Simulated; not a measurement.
# Sr2Cu5AgAs5, r2SCAN: a self-consistent calculation at fixed positions

Program: an electronic-structure code (development build), plane waves with its own PAW datasets. The cell is a crystal's, with a point defect. It was generated, and needn't be a real material.

## Input

Lengths are in Å, energies in eV and positions fractional. Keys for the starting density, mixing and convergence are left out.

```yaml
crystal:
  lattice:
    - [-0.010717, 4.273903, -0.111001]
    - [4.338745, -0.010717, 0.019971]
    - [2.104217, 2.463957, -12.97413]
  atoms:
    - { symbol: Sr, position: [0.389376, 0.251948, 0.295] }
    - { symbol: Sr, position: [0.685815, 0.689996, 0.713577] }
    - { symbol: Cu, position: [0.056292, 0.566058, 0.896605] }
    - { symbol: Cu, position: [0.509134, 0.02602, 0.89279] }
    - { symbol: Cu, position: [0.976807, 0.42935, 0.100846] }
    - { symbol: Cu, position: [0.473458, 0.945382, 0.101886] }
    - { symbol: Ag, position: [0.739138, 0.241937, 0.52499] }
    - { symbol: Cu, position: [0.214983, 0.743432, 0.521139] }
    - { symbol: As, position: [0.54334, 0.519011, 0.025612] }
    - { symbol: As, position: [0.084264, 0.026763, 0.819455] }
    - { symbol: As, position: [0.852704, 0.868296, 0.179379] }
    - { symbol: As, position: [0.247358, 0.232747, 0.595235] }
    - { symbol: As, position: [0.813339, 0.833669, 0.382421] }
kpoints:
  mp_grid: { grid: [4, 4, 2], shift: [0.0, 0.0, 0.0] }
magnetization:
  spin_polarized: false
scf:
  occupations: { method: fermi_dirac, width: 0.048 }
  lower_state_search: "off"
hamiltonian:
  pseudopotentials: { kind: paw }
  xc: r2scan
basis:
  ecutwfc: 500
```

## Result

- Free energy: -72194.9424 eV per cell, -5553.4571 eV per atom (its zero depends on the PAW datasets)
- Energy extrapolated to zero smearing: -72194.9256 eV per cell
- Valence electrons: 209
- k-points at the start of the run: 20
- Spin: not polarised

Electrons near each atom are the smooth valence density's integral over a sphere (radii in Å: Sr 1.40, Cu 1.40, Ag 1.40, As 1.40). The spheres may overlap, only waves up to 11 Å⁻¹ are summed, and the values aren't ionic charges.

| Atom | Electrons |
|---|---|
| Sr 1 | 8.10 |
| Sr 2 | 8.10 |
| Cu 3 | 18.83 |
| Cu 4 | 18.68 |
| Cu 5 | 18.88 |
| Cu 6 | 19.06 |
| Ag 7 | 18.48 |
| Cu 8 | 18.58 |
| As 9 | 14.42 |
| As 10 | 14.53 |
| As 11 | 14.48 |
| As 12 | 14.65 |
| As 13 | 14.10 |

Long-wave Fourier components of the smooth valence density, as its integral over the cell times exp(-iG·r), in electrons:

| h k l | d, Å | Re | Im |
|---|---|---|---|
| 0 0 1 | 12.915 | 21.9 | 2.31 |
| 0 0 2 | 6.458 | 40.4 | -12.2 |
| 0 0 3 | 4.305 | -47.0 | 8.00 |
| 0 1 0 | 4.285 | 15.1 | 10.0 |
| 0 1 1 | 4.272 | 1.62 | 8.09 |
| 1 0 1 | 4.248 | 13.2 | 6.60 |
| 1 0 0 | 4.178 | 5.13 | 1.71 |
| 1 0 2 | 3.906 | -11.7 | 0.39 |
| 0 1 -1 | 3.889 | -15.9 | 6.81 |
| 0 1 2 | 3.861 | -32.6 | 8.68 |
| 1 0 -1 | 3.749 | -29.5 | -0.01 |
| 1 0 3 | 3.378 | -1.06 | 6.98 |
| 0 1 -2 | 3.337 | -7.84 | -14.7 |
| 0 1 3 | 3.308 | -7.66 | -2.94 |

This state isn't known to be the ground state.
